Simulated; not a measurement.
# C4O4, a composed functional: a self-consistent calculation at fixed positions

Program: an electronic-structure code (development build), plane waves with its own PAW datasets. The cell is strained, with displaced atoms. It was generated, and needn't be a real material.

## Input

Lengths are in Å, energies in eV and positions fractional. Keys for the starting density, mixing and convergence are left out.

```yaml
crystal:
  lattice:
    - [5.6419482, -0.02141124, 0.00312917]
    - [-0.02141124, 5.67496941, -0.02747883]
    - [0.00312917, -0.02747883, 5.66335328]
  atoms:
    - { symbol: C, position: [0.96248782, 0.96602032, 0.9646081] }
    - { symbol: C, position: [0.52301089, 0.06093927, 0.46073537] }
    - { symbol: C, position: [0.48164195, 0.53702391, 0.02804159] }
    - { symbol: C, position: [0.03690168, 0.44114736, 0.5373926] }
    - { symbol: O, position: [0.06748867, 0.07246607, 0.09249616] }
    - { symbol: O, position: [0.4393218, 0.93659793, 0.56310676] }
    - { symbol: O, position: [0.57602604, 0.45631441, 0.91507452] }
    - { symbol: O, position: [0.96248523, 0.57093696, 0.43590638] }
kpoints:
  mp_grid: { grid: [2, 2, 2], shift: [0, 0, 0] }
magnetization:
  spin_polarized: false
scf:
  occupations: { method: fermi_dirac }
hamiltonian:
  pseudopotentials: { kind: paw }
  xc:
    exchange: pbe
    correlation: pbe
    exx: { coeff: 0.167, omega: 0.126 }
basis:
  ecutwfc: 420
```

## Result

The hybrid ran on the mesh above. Its free energy and density were then corrected to a 3×3×3 mesh, by adding the change that a PBE run showed between the two meshes.

- Free energy: -3261.3075 eV per cell, -407.6634 eV per atom (its zero depends on the PAW datasets)
- Valence electrons: 40
- k-points at the start of the run: 8
- Spin: not polarised

Electrons near each atom are the smooth valence density's integral over a sphere (radii in Å: C 1.06, O 0.95). The spheres may overlap, only waves up to 11 Å⁻¹ are summed, and the values aren't ionic charges.

| Atom | Electrons |
|---|---|
| C 1 | 4.87 |
| C 2 | 5.36 |
| C 3 | 5.88 |
| C 4 | 5.35 |
| O 5 | 6.05 |
| O 6 | 6.23 |
| O 7 | 6.42 |
| O 8 | 6.22 |

Long-wave Fourier components of the smooth valence density, as its integral over the cell times exp(-iG·r), in electrons:

| h k l | d, Å | Re | Im |
|---|---|---|---|
| 0 1 0 | 5.675 | -0.29 | -0.40 |
| 0 0 1 | 5.663 | -0.77 | -0.18 |
| 1 0 0 | 5.642 | 0.21 | -0.42 |
| 0 1 -1 | 4.028 | -0.10 | -1.88 |
| 1 -1 0 | 4.016 | 0.21 | -4.19 |
| 1 0 1 | 3.999 | -1.44 | -4.38 |
| 1 0 -1 | 3.995 | 0.80 | 7.21 |
| 0 1 1 | 3.989 | -1.00 | -4.81 |
| 1 1 0 | 3.986 | -0.19 | -5.27 |
| 1 -1 1 | 3.288 | 23.0 | -0.69 |
| 1 1 -1 | 3.269 | 21.7 | -2.79 |
| 1 -1 -1 | 3.264 | 22.6 | 1.01 |
| 1 1 1 | 3.250 | 22.3 | -0.71 |
| 0 2 0 | 2.837 | 18.2 | -1.51 |

This state isn't known to be the ground state.
